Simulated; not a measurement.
# FHg, PBE0: a self-consistent calculation at fixed positions

Program: an electronic-structure code (development build), plane waves with its own PAW datasets. The cell is a known structure type with other elements put in, then strained and with its atoms displaced. It was generated, and needn't be a real material.

## Input

Lengths are in Å, energies in eV and positions fractional. Keys for the starting density, mixing and convergence are left out.

```yaml
crystal:
  lattice:
    - [0.000555, 2.757831, 2.742233]
    - [2.76578, 0.003211, 2.739577]
    - [2.773102, 2.762497, -0.004111]
  atoms:
    - { symbol: F, position: [0.293337, 0.279259, 0.207674] }
    - { symbol: Hg, position: [0.018073, 0.969492, 0.020773] }
kpoints:
  mp_grid: { grid: [3, 3, 3], shift: [0, 0, 0] }
magnetization:
  spin_polarized: false
scf:
  occupations: { method: fermi_dirac }
hamiltonian:
  pseudopotentials: { kind: paw }
  xc: pbe0
basis:
  ecutwfc: 420
```

## Result

The hybrid ran on the mesh above. Its free energy and density were then corrected to a 6×6×6 mesh, by adding the change that a PBE run showed between the two meshes.

- Free energy: -14620.6084 eV per cell, -7310.3042 eV per atom (its zero depends on the PAW datasets)
- Valence electrons: 27
- k-points at the start of the run: 14
- Spin: not polarised

Electrons near each atom are the smooth valence density's integral over a sphere (radii in Å: F 0.96, Hg 1.40). The spheres may overlap, only waves up to 11 Å⁻¹ are summed, and the values aren't ionic charges.

| Atom | Electrons |
|---|---|
| F 1 | 6.69 |
| Hg 2 | 18.38 |

Long-wave Fourier components of the smooth valence density, as its integral over the cell times exp(-iG·r), in electrons:

| h k l | d, Å | Re | Im |
|---|---|---|---|
| 0 0 1 | 3.189 | 14.5 | -7.14 |
| 1 1 1 | 3.183 | 14.1 | 4.85 |
| 1 0 0 | 3.182 | 11.5 | -6.91 |
| 0 1 0 | 3.178 | 11.8 | -3.06 |
| 0 1 1 | 2.769 | 6.44 | 0.28 |
| 1 0 1 | 2.759 | 6.08 | -2.77 |
| 1 1 0 | 2.743 | 6.87 | 3.18 |
| 1 1 2 | 1.957 | 11.3 | -1.09 |
| 1 -1 0 | 1.952 | 11.1 | -2.63 |
| 1 0 -1 | 1.951 | 10.9 | -1.84 |
| 1 2 1 | 1.946 | 11.1 | -0.35 |
| 0 1 -1 | 1.946 | 10.6 | 0.72 |
| 2 1 1 | 1.944 | 10.9 | -2.95 |
| 0 1 2 | 1.670 | 4.55 | 2.56 |

This state isn't known to be the ground state.
